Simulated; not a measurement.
# Bi4Te4S2, r2SCAN: a self-consistent calculation at fixed positions

Program: an electronic-structure code (development build), plane waves with its own PAW datasets. The cell is strained, with displaced atoms. It was generated, and needn't be a real material.

## Input

Lengths are in Å, energies in eV and positions fractional. Keys for the starting density, mixing and convergence are left out.

```yaml
crystal:
  lattice:
    - [0.880522, -6.248424, 3.614684]
    - [0.874233, -1.952243, -3.604183]
    - [9.967206, -0.008797, 0.003504]
  atoms:
    - { symbol: Bi, position: [0.316371, 0.870174, 0.163868] }
    - { symbol: Bi, position: [0.760372, 0.406746, 0.180542] }
    - { symbol: Bi, position: [0.191331, 0.568575, 0.86792] }
    - { symbol: Bi, position: [0.651492, 0.031007, 0.810093] }
    - { symbol: Te, position: [0.135721, 0.315459, 0.377463] }
    - { symbol: Te, position: [0.575743, 0.767161, 0.347836] }
    - { symbol: Te, position: [0.401856, 0.166014, 0.630372] }
    - { symbol: Te, position: [0.87271, 0.719886, 0.626473] }
    - { symbol: S, position: [0.980267, 0.972568, 0.051853] }
    - { symbol: S, position: [0.498345, 0.419812, 0.053353] }
kpoints:
  mp_grid: { grid: [3, 5, 2], shift: [0.5, 0.5, 0.0] }
magnetization:
  spin_polarized: false
scf:
  occupations: { method: fermi_dirac, width: 0.0514 }
  lower_state_search: "off"
hamiltonian:
  pseudopotentials: { kind: paw }
  xc: r2scan
basis:
  ecutwfc: 500
```

## Result

- Free energy: -79434.2926 eV per cell, -7943.4293 eV per atom (its zero depends on the PAW datasets)
- Energy extrapolated to zero smearing: -79434.2923 eV per cell
- Valence electrons: 136
- k-points at the start of the run: 16
- Spin: not polarised

Electrons near each atom are the smooth valence density's integral over a sphere (radii in Å: Bi 1.40, Te 1.40, S 1.32). The spheres may overlap, only waves up to 11 Å⁻¹ are summed, and the values aren't ionic charges.

| Atom | Electrons |
|---|---|
| Bi 1 | 12.85 |
| Bi 2 | 12.88 |
| Bi 3 | 12.58 |
| Bi 4 | 12.82 |
| Te 5 | 14.06 |
| Te 6 | 14.24 |
| Te 7 | 14.07 |
| Te 8 | 14.00 |
| S 9 | 5.26 |
| S 10 | 5.52 |

Long-wave Fourier components of the smooth valence density, as the integral over the cell of the density times exp(-iG·r), in electrons:

| h k l | d, Å | Re | Im |
|---|---|---|---|
| 0 0 1 | 9.671 | -2.38 | -6.00 |
| 1 0 0 | 7.215 | -12.3 | -2.10 |
| 1 0 1 | 6.165 | -2.95 | 0.75 |
| 1 0 -1 | 5.464 | 2.11 | -4.08 |
| 0 0 2 | 4.835 | -19.9 | -5.67 |
| 1 0 2 | 4.272 | 19.2 | -6.80 |
| 0 1 0 | 4.097 | 0.02 | 5.14 |
| 0 1 1 | 4.095 | -1.13 | 11.3 |
| 1 0 -2 | 3.803 | 0.76 | -10.3 |
| 2 0 0 | 3.607 | -10.6 | -4.57 |
| 1 -1 0 | 3.607 | -5.79 | 0.92 |
| 1 1 1 | 3.600 | -13.1 | -9.50 |
| 2 0 1 | 3.528 | -20.8 | -2.34 |
| 1 -1 -1 | 3.524 | -26.6 | 2.88 |

This state isn't known to be the ground state.
